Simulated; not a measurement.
# NbF6Rb2, PBE +U: a self-consistent calculation at fixed positions

Program: an electronic-structure code (development build), plane waves with its own PAW datasets. The cell is a known structure type with other elements put in, then strained and with its atoms displaced. It was generated, and needn't be a real material.

## Input

Lengths are in Å, energies in eV and positions fractional. Keys for the starting density, mixing and convergence are left out.

```yaml
crystal:
  lattice:
    - [3.029891, 5.094495, -0.026588]
    - [-3.260282, 5.227512, 0.142656]
    - [-0.132964, 0.052647, 4.992765]
  atoms:
    - { symbol: Nb, position: [0.008473, 0.99247, 0.995905] }
    - { symbol: F, position: [0.133466, 0.734276, 0.198231] }
    - { symbol: F, position: [0.129857, 0.153495, 0.209318] }
    - { symbol: F, position: [0.716876, 0.152461, 0.19965] }
    - { symbol: F, position: [0.875955, 0.256923, 0.802622] }
    - { symbol: F, position: [0.274051, 0.869393, 0.811951] }
    - { symbol: F, position: [0.856062, 0.874461, 0.790487] }
    - { symbol: Rb, position: [0.326313, 0.32399, 0.699415] }
    - { symbol: Rb, position: [0.670937, 0.655674, 0.309089] }
kpoints:
  mp_grid: { grid: [4, 4, 4], shift: [0.0, 0.0, 0.5] }
magnetization:
  spin_polarized: true
  magnetic_field: 3.69
scf:
  occupations: { method: fermi_dirac, width: 0.1132 }
hamiltonian:
  pseudopotentials: { kind: paw }
  xc: pbe
  hubbard:
    projectors: all-electron-ortho-atomic
    sites: [{ species: Nb, l: d, u_eff: 0.69 }]
basis:
  ecutwfc: 420
```

## Result

- Free energy: -15940.5223 eV per cell, -1771.1691 eV per atom (its zero depends on the PAW datasets)
- Energy extrapolated to zero smearing: -15940.4591 eV per cell
- Valence electrons: 73
- k-points at the start of the run: 32
- Spin: collinear
- Total spin moment of the cell: about 0.7 μB

Electrons near each atom are the smooth valence density's integral over a sphere (radii in Å: Nb 1.40, F 0.96, Rb 1.40). The spheres may overlap, only waves up to 11 Å⁻¹ are summed, and the values aren't ionic charges. The spin moments are the program's own, from other spheres that don't overlap.

| Atom | Electrons | Spin moment, μB |
|---|---|---|
| Nb 1 | 15.04 | 0.21 |
| F 2 | 6.93 | 0.00 |
| F 3 | 6.82 | 0.02 |
| F 4 | 6.80 | 0.01 |
| F 5 | 6.94 | 0.00 |
| F 6 | 6.93 | 0.02 |
| F 7 | 6.88 | 0.02 |
| Rb 8 | 7.45 | 0.00 |
| Rb 9 | 7.44 | 0.00 |

Eigenvalues of the Hubbard occupation matrices (spin up; spin down):

- Nb 1 4d: 0.27 0.27 0.30 0.31 0.65; 0.23 0.25 0.25 0.29 0.31

Long-wave Fourier components of the smooth valence density, as its integral over the cell times exp(-iG·r), in electrons:

| h k l | d, Å | Re | Im |
|---|---|---|---|
| 0 1 0 | 5.468 | 19.1 | -1.40 |
| 1 0 0 | 5.264 | 18.9 | -0.48 |
| 1 1 0 | 5.157 | 18.1 | -0.81 |
| 0 0 1 | 4.987 | 17.3 | 0.10 |
| 0 1 1 | 3.793 | 16.5 | 2.46 |
| 1 0 -1 | 3.683 | 10.9 | -1.48 |
| 1 1 1 | 3.621 | 11.8 | -0.54 |
| 0 1 -1 | 3.585 | 12.0 | -2.06 |
| 1 0 1 | 3.560 | 15.8 | -0.59 |
| 1 1 -1 | 3.549 | 16.9 | 0.28 |
| 1 -1 0 | 3.139 | 8.54 | -0.15 |
| 1 2 0 | 3.071 | 8.17 | 1.28 |
| 2 1 0 | 2.963 | 6.86 | 0.03 |
| 0 2 0 | 2.734 | -11.8 | 0.16 |

This state isn't known to be the ground state.
